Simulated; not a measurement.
# CrF2, a composed functional: a self-consistent calculation at fixed positions

Program: an electronic-structure code (development build), plane waves with its own PAW datasets. The cell is a known structure type with other elements put in, at an estimated volume. It was generated, and needn't be a real material.

## Input

Lengths are in Å, energies in eV and positions fractional. Keys for the starting density, mixing and convergence are left out.

```yaml
crystal:
  lattice:
    - [0.0, 2.538808, 2.538808]
    - [2.538808, 0.0, 2.538808]
    - [2.538808, 2.538808, 0.0]
  atoms:
    - { symbol: Cr, position: [0.0, 0.0, 0.0], spin: 3.0 }
    - { symbol: F, position: [0.25, 0.25, 0.25] }
    - { symbol: F, position: [0.75, 0.75, 0.75] }
kpoints:
  mp_grid: { grid: [6, 6, 6], shift: [0, 0, 0] }
magnetization:
  spin_polarized: true
scf:
  occupations: { method: fermi_dirac }
hamiltonian:
  pseudopotentials: { kind: paw }
  xc:
    exchange: pbe
    correlation: pbe
    exx: { coeff: 0.214, omega: 0.111 }
basis:
  ecutwfc: 420
```

## Result

- Free energy: -4994.6656 eV per cell, -1664.8885 eV per atom (its zero depends on the PAW datasets)
- Energy extrapolated to zero smearing: -4994.6656 eV per cell
- Valence electrons: 28
- k-points at the start of the run: 16
- Spin: collinear
- Total spin moment of the cell: about 4.0 μB

Electrons near each atom are the smooth valence density's integral over a sphere (radii in Å: Cr 1.40, F 0.96). The spheres may overlap, only waves up to 11 Å⁻¹ are summed, and the values aren't ionic charges. The spin moments are the program's own, from other spheres that don't overlap.

| Atom | Electrons | Spin moment, μB |
|---|---|---|
| Cr 1 | 12.99 | 3.38 |
| F 2 | 6.79 | 0.06 |
| F 3 | 6.79 | 0.06 |

Long-wave Fourier components of the smooth valence density, as its integral over the cell times exp(-iG·r), in electrons:

| h k l | d, Å | Re | Im |
|---|---|---|---|
| 0 0 1 | 2.932 | 9.32 | 0.00 |
| 0 1 0 | 2.932 | 9.22 | 0.00 |
| 1 0 0 | 2.932 | 9.22 | 0.00 |
| 1 1 1 | 2.932 | 9.22 | 0.00 |
| 0 1 1 | 2.539 | -1.60 | 0.00 |
| 1 0 1 | 2.539 | -1.60 | 0.00 |
| 1 1 0 | 2.539 | -1.60 | 0.00 |
| 0 1 -1 | 1.795 | 13.1 | 0.00 |
| 1 0 -1 | 1.795 | 13.1 | 0.00 |
| 1 1 2 | 1.795 | 13.1 | 0.00 |
| 1 2 1 | 1.795 | 12.9 | 0.00 |
| 1 -1 0 | 1.795 | 12.9 | 0.00 |
| 2 1 1 | 1.795 | 12.9 | 0.00 |
| 0 1 2 | 1.531 | 4.88 | 0.00 |

This state isn't known to be the ground state.
